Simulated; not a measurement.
# Ba4H4O4, r2SCAN: a self-consistent calculation at fixed positions

Program: an electronic-structure code (development build), plane waves with its own PAW datasets. The cell is a known structure type with other elements put in, at an estimated volume. It was generated, and needn't be a real material.

## Input

Lengths are in Å, energies in eV and positions fractional. Keys for the starting density, mixing and convergence are left out.

```yaml
crystal:
  lattice:
    - [5.959992, 0.0, 0.0]
    - [0.0, 3.980059, 0.0]
    - [-2.712559, 0.0, 7.309466]
  atoms:
    - { symbol: Ba, position: [0.764, 0.257, 0.059] }
    - { symbol: Ba, position: [0.736, 0.757, 0.441] }
    - { symbol: Ba, position: [0.236, 0.743, 0.941] }
    - { symbol: Ba, position: [0.264, 0.243, 0.559] }
    - { symbol: H, position: [0.306, 0.139, 0.237] }
    - { symbol: H, position: [0.194, 0.639, 0.263] }
    - { symbol: H, position: [0.694, 0.861, 0.763] }
    - { symbol: H, position: [0.806, 0.361, 0.737] }
    - { symbol: O, position: [0.445, 0.264, 0.211] }
    - { symbol: O, position: [0.055, 0.764, 0.289] }
    - { symbol: O, position: [0.555, 0.736, 0.789] }
    - { symbol: O, position: [0.945, 0.236, 0.711] }
kpoints:
  mp_grid: { grid: [3, 5, 3], shift: [0.5, 0.5, 0.0] }
magnetization:
  spin_polarized: false
scf:
  occupations: { method: cold, width: 0.0963 }
  lower_state_search: "off"
hamiltonian:
  pseudopotentials: { kind: paw }
  xc: r2scan
basis:
  ecutwfc: 500
```

## Result

- Free energy: -26200.6523 eV per cell, -2183.3877 eV per atom (its zero depends on the PAW datasets)
- Energy extrapolated to zero smearing: -26200.6507 eV per cell
- Valence electrons: 68
- k-points at the start of the run: 15
- Spin: not polarised

Electrons near each atom are the smooth valence density's integral over a sphere (radii in Å: Ba 1.40, H 0.66, O 0.95). The spheres may overlap, only waves up to 11 Å⁻¹ are summed, and the values aren't ionic charges.

| Atom | Electrons |
|---|---|
| Ba 1 | 7.53 |
| Ba 2 | 7.53 |
| Ba 3 | 7.53 |
| Ba 4 | 7.53 |
| H 5 | 0.91 |
| H 6 | 0.91 |
| H 7 | 0.91 |
| H 8 | 0.91 |
| O 9 | 5.78 |
| O 10 | 5.78 |
| O 11 | 5.78 |
| O 12 | 5.78 |

Long-wave Fourier components of the smooth valence density, as its integral over the cell times exp(-iG·r), in electrons:

| h k l | d, Å | Re | Im |
|---|---|---|---|
| 1 0 -1 | 5.447 | -2.81 | 0.00 |
| 1 0 1 | 3.841 | -5.09 | 0.00 |
| 0 0 2 | 3.655 | -6.34 | 0.00 |
| 0 1 1 | 3.495 | -0.97 | 0.00 |
| 0 1 -1 | 3.495 | -0.97 | 0.00 |
| 1 1 0 | 3.242 | 1.00 | 0.00 |
| 1 -1 0 | 3.242 | 1.00 | 0.00 |
| 1 1 -1 | 3.213 | -4.60 | 0.00 |
| 1 -1 -1 | 3.213 | 4.60 | 0.00 |
| 2 0 0 | 2.794 | 0.15 | 0.00 |
| 1 1 1 | 2.764 | 24.7 | 0.00 |
| 1 -1 1 | 2.764 | -24.7 | 0.00 |
| 2 0 -2 | 2.723 | -24.9 | 0.00 |
| 1 1 -2 | 2.712 | -0.56 | 0.00 |

This state isn't known to be the ground state.
